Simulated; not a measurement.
# Cs2Sm2Mn2Se6, BLYP: a self-consistent calculation at fixed positions

Program: an electronic-structure code (development build), plane waves with its own PAW datasets. The cell is disordered. It was generated, and needn't be a real material.

## Input

Lengths are in Å, energies in eV and positions fractional. Keys for the starting density, mixing and convergence are left out.

```yaml
crystal:
  lattice:
    - [8.108858, -0.12934, -0.147263]
    - [-0.104794, 7.691949, -1.191055]
    - [1.211806, 1.399089, 6.335041]
  atoms:
    - { symbol: Cs, position: [0.956887, 0.24176, 0.967121] }
    - { symbol: Cs, position: [0.905365, 0.728365, 0.230983] }
    - { symbol: Sm, position: [0.217787, 0.335829, 0.407173] }
    - { symbol: Sm, position: [0.464267, 0.676167, 0.59425] }
    - { symbol: Mn, position: [0.58465, 0.921902, 0.940292] }
    - { symbol: Mn, position: [0.535987, 0.062342, 0.348743] }
    - { symbol: Se, position: [0.322554, 0.655439, 0.075636] }
    - { symbol: Se, position: [0.697326, 0.355639, 0.469942] }
    - { symbol: Se, position: [0.078193, 0.839348, 0.666092] }
    - { symbol: Se, position: [0.418105, 0.236875, 0.918149] }
    - { symbol: Se, position: [0.614523, 0.501306, 0.005029] }
    - { symbol: Se, position: [0.802388, 0.041682, 0.577284] }
kpoints:
  mp_grid: { grid: [3, 3, 3], shift: [0.0, 0.0, 0.0] }
magnetization:
  spin_polarized: false
scf:
  occupations: { method: gaussian, width: 0.0186 }
  lower_state_search: "off"
hamiltonian:
  pseudopotentials: { kind: paw }
  xc: blyp
basis:
  ecutwfc: 420
```

## Result

- Free energy: -68592.4801 eV per cell, -5716.0400 eV per atom (its zero depends on the PAW datasets)
- Energy extrapolated to zero smearing: -68592.4770 eV per cell
- Valence electrons: 176
- k-points at the start of the run: 14
- Spin: not polarised

Electrons near each atom are the smooth valence density's integral over a sphere (radii in Å: Cs 1.40, Sm 1.40, Mn 1.40, Se 1.40). The spheres may overlap, only waves up to 11 Å⁻¹ are summed, and the values aren't ionic charges.

| Atom | Electrons |
|---|---|
| Cs 1 | 6.69 |
| Cs 2 | 6.70 |
| Sm 3 | 13.62 |
| Sm 4 | 13.61 |
| Mn 5 | 13.89 |
| Mn 6 | 13.90 |
| Se 7 | 14.87 |
| Se 8 | 14.89 |
| Se 9 | 14.81 |
| Se 10 | 14.79 |
| Se 11 | 14.83 |
| Se 12 | 14.83 |

Long-wave Fourier components of the smooth valence density, as its integral over the cell times exp(-iG·r), in electrons:

| h k l | d, Å | Re | Im |
|---|---|---|---|
| 1 0 0 | 7.998 | -41.4 | 9.73 |
| 0 1 0 | 7.765 | 2.38 | -3.47 |
| 0 0 1 | 6.498 | -4.53 | 5.43 |
| 1 -1 0 | 5.676 | -2.37 | 8.68 |
| 1 0 1 | 5.507 | -23.3 | -5.19 |
| 1 1 0 | 5.471 | 20.0 | 19.7 |
| 0 1 1 | 5.152 | -23.0 | 23.9 |
| 0 1 -1 | 4.830 | -3.15 | -4.81 |
| 1 0 -1 | 4.680 | -18.6 | -15.7 |
| 1 1 1 | 4.557 | -9.91 | 8.62 |
| 1 -1 1 | 4.429 | 6.78 | 6.85 |
| 1 -1 -1 | 4.136 | 4.49 | -12.9 |
| 2 0 0 | 3.999 | 9.30 | -10.8 |
| 1 1 -1 | 3.892 | -11.5 | -26.7 |

This state isn't known to be the ground state.
